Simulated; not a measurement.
# Br4Cu4Se4Hg4, PBE: a self-consistent calculation at fixed positions

Program: an electronic-structure code (development build), plane waves with its own PAW datasets. The cell matches entry 1534975 of the Crystallography Open Database, at 0.973 times its volume per atom.

## Input

Lengths are in Å, energies in eV and positions fractional. Keys for the starting density, mixing and convergence are left out.

```yaml
crystal:
  lattice:
    - [10.107261, 0.0, 0.0]
    - [0.0, 4.272376, 0.0]
    - [0.0, 0.0, 9.170944]
  atoms:
    - { symbol: Br, position: [0.25, 0.0, 0.4623] }
    - { symbol: Br, position: [0.75, 0.0, 0.5377] }
    - { symbol: Cu, position: [0.0925, 0.0, 0.2163] }
    - { symbol: Cu, position: [0.4075, 0.0, 0.2163] }
    - { symbol: Cu, position: [0.5925, 0.0, 0.7837] }
    - { symbol: Cu, position: [0.9075, 0.0, 0.7837] }
    - { symbol: Br, position: [0.25, 0.0, 0.0188] }
    - { symbol: Br, position: [0.75, 0.0, 0.9812] }
    - { symbol: Se, position: [0.0078, 0.5, 0.7659] }
    - { symbol: Se, position: [0.4922, 0.5, 0.7659] }
    - { symbol: Se, position: [0.5078, 0.5, 0.2341] }
    - { symbol: Se, position: [0.9922, 0.5, 0.2341] }
    - { symbol: Hg, position: [0.25, 0.5, 0.78217] }
    - { symbol: Hg, position: [0.75, 0.5, 0.21783] }
    - { symbol: Hg, position: [0.0, 0.5, 0.5] }
    - { symbol: Hg, position: [0.5, 0.5, 0.5] }
kpoints:
  mp_grid: { grid: [2, 4, 2], shift: [0.0, 0.0, 0.0] }
magnetization:
  spin_polarized: false
scf:
  occupations: { method: fermi_dirac }
  lower_state_search: "off"
hamiltonian:
  pseudopotentials: { kind: paw }
  xc: pbe
basis:
  ecutwfc: 420
```

## Result

- Free energy: -114767.3465 eV per cell, -7172.9592 eV per atom (its zero depends on the PAW datasets)
- Energy extrapolated to zero smearing: -114767.3443 eV per cell
- Valence electrons: 248
- k-points at the start of the run: 12
- Spin: not polarised

Electrons near each atom are the smooth valence density's integral over a sphere (radii in Å: Br 1.40, Cu 1.40, Se 1.40, Hg 1.40). The spheres may overlap, only waves up to 11 Å⁻¹ are summed, and the values aren't ionic charges.

| Atom | Electrons |
|---|---|
| Br 1 | 6.05 |
| Br 2 | 6.05 |
| Cu 3 | 18.55 |
| Cu 4 | 18.55 |
| Cu 5 | 18.55 |
| Cu 6 | 18.55 |
| Br 7 | 6.17 |
| Br 8 | 6.17 |
| Se 9 | 15.26 |
| Se 10 | 15.26 |
| Se 11 | 15.26 |
| Se 12 | 15.26 |
| Hg 13 | 18.66 |
| Hg 14 | 18.66 |
| Hg 15 | 18.62 |
| Hg 16 | 18.62 |

Long-wave Fourier components of the smooth valence density, as its integral over the cell times exp(-iG·r), in electrons:

| h k l | d, Å | Re | Im |
|---|---|---|---|
| 0 0 1 | 9.171 | -8.38 | 0.00 |
| 1 0 1 | 6.792 | -4.49 | 0.00 |
| 1 0 -1 | 6.792 | 4.49 | 0.00 |
| 2 0 0 | 5.054 | 61.1 | 0.00 |
| 0 0 2 | 4.585 | -92.6 | 0.00 |
| 2 0 1 | 4.426 | -27.3 | 0.00 |
| 2 0 -1 | 4.426 | -27.3 | 0.00 |
| 0 1 0 | 4.272 | -30.0 | 0.00 |
| 1 0 2 | 4.176 | -0.22 | 0.00 |
| 1 0 -2 | 4.176 | 0.22 | 0.00 |
| 0 1 1 | 3.873 | 32.4 | 0.00 |
| 0 1 -1 | 3.873 | 32.4 | 0.00 |
| 1 1 1 | 3.616 | -66.6 | 0.00 |
| 1 1 -1 | 3.616 | 66.6 | 0.00 |

This state isn't known to be the ground state.
